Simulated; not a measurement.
# BrH3Ba2Rh2Se2Tl, a composed functional: a self-consistent calculation at fixed positions

Program: an electronic-structure code (development build), plane waves with its own PAW datasets. The cell is a stack of two films. It was generated, and needn't be a real material.

## Input

Lengths are in Å, energies in eV and positions fractional. Keys for the starting density, mixing and convergence are left out.

```yaml
crystal:
  lattice:
    - [7.298174, -0.034057, -0.011574]
    - [0.556108, -4.109285, 0.014701]
    - [-0.013603, -0.032711, 8.690311]
  atoms:
    - { symbol: Br, position: [0.061721, 0.917163, 0.25834] }
    - { symbol: H, position: [0.675544, 0.414143, 0.429608] }
    - { symbol: H, position: [0.407029, 0.457119, 0.105722] }
    - { symbol: H, position: [0.557707, 0.852954, 0.256121] }
    - { symbol: Ba, position: [0.352467, 0.412523, 0.397905] }
    - { symbol: Ba, position: [0.752019, 0.316662, 0.093133] }
    - { symbol: Rh, position: [0.018627, 0.753766, 0.734334] }
    - { symbol: Rh, position: [0.101909, 0.052252, 0.949838] }
    - { symbol: Se, position: [0.739024, 0.725351, 0.583814] }
    - { symbol: Se, position: [0.206024, 0.985298, 0.701666] }
    - { symbol: Tl, position: [0.582031, 0.421775, 0.840346] }
kpoints:
  mp_grid: { grid: [3, 5, 2], shift: [0.0, 0.0, 0.0] }
magnetization:
  spin_polarized: false
scf:
  occupations: { method: fermi_dirac }
  lower_state_search: "off"
hamiltonian:
  pseudopotentials: { kind: paw }
  xc: { exchange: r2scan, correlation: pbesol }
basis:
  ecutwfc: 500
```

## Result

- Free energy: -50079.7157 eV per cell, -4552.7014 eV per atom (its zero depends on the PAW datasets)
- Energy extrapolated to zero smearing: -50079.6244 eV per cell
- Valence electrons: 109
- k-points at the start of the run: 16
- Spin: not polarised

Electrons near each atom are the smooth valence density's integral over a sphere (radii in Å: Br 1.40, H 0.66, Ba 1.40, Rh 1.40, Se 1.40, Tl 1.40). The spheres may overlap, only waves up to 11 Å⁻¹ are summed, and the values aren't ionic charges.

| Atom | Electrons |
|---|---|
| Br 1 | 6.21 |
| H 2 | 0.58 |
| H 3 | 0.61 |
| H 4 | 0.60 |
| Ba 5 | 7.36 |
| Ba 6 | 7.56 |
| Rh 7 | 17.39 |
| Rh 8 | 16.29 |
| Se 9 | 14.96 |
| Se 10 | 16.80 |
| Tl 11 | 11.38 |

Long-wave Fourier components of the smooth valence density, as its integral over the cell times exp(-iG·r), in electrons:

| h k l | d, Å | Re | Im |
|---|---|---|---|
| 0 0 1 | 8.690 | 2.25 | 34.8 |
| 1 0 0 | 7.228 | 19.8 | -4.99 |
| 1 0 -1 | 5.568 | 2.64 | -17.4 |
| 1 0 1 | 5.545 | 12.1 | 8.22 |
| 0 0 2 | 4.345 | -11.5 | -4.51 |
| 0 1 0 | 4.107 | 11.8 | 13.0 |
| 1 1 0 | 3.804 | 19.5 | -9.22 |
| 1 0 -2 | 3.731 | -19.5 | 17.8 |
| 0 1 1 | 3.724 | -9.93 | -10.9 |
| 1 0 2 | 3.717 | 3.19 | 5.57 |
| 0 1 -1 | 3.702 | 22.7 | -28.4 |
| 2 0 0 | 3.614 | -4.97 | -28.2 |
| 1 1 1 | 3.491 | 27.4 | -6.28 |
| 1 1 -1 | 3.479 | 17.0 | -12.0 |

This state isn't known to be the ground state.
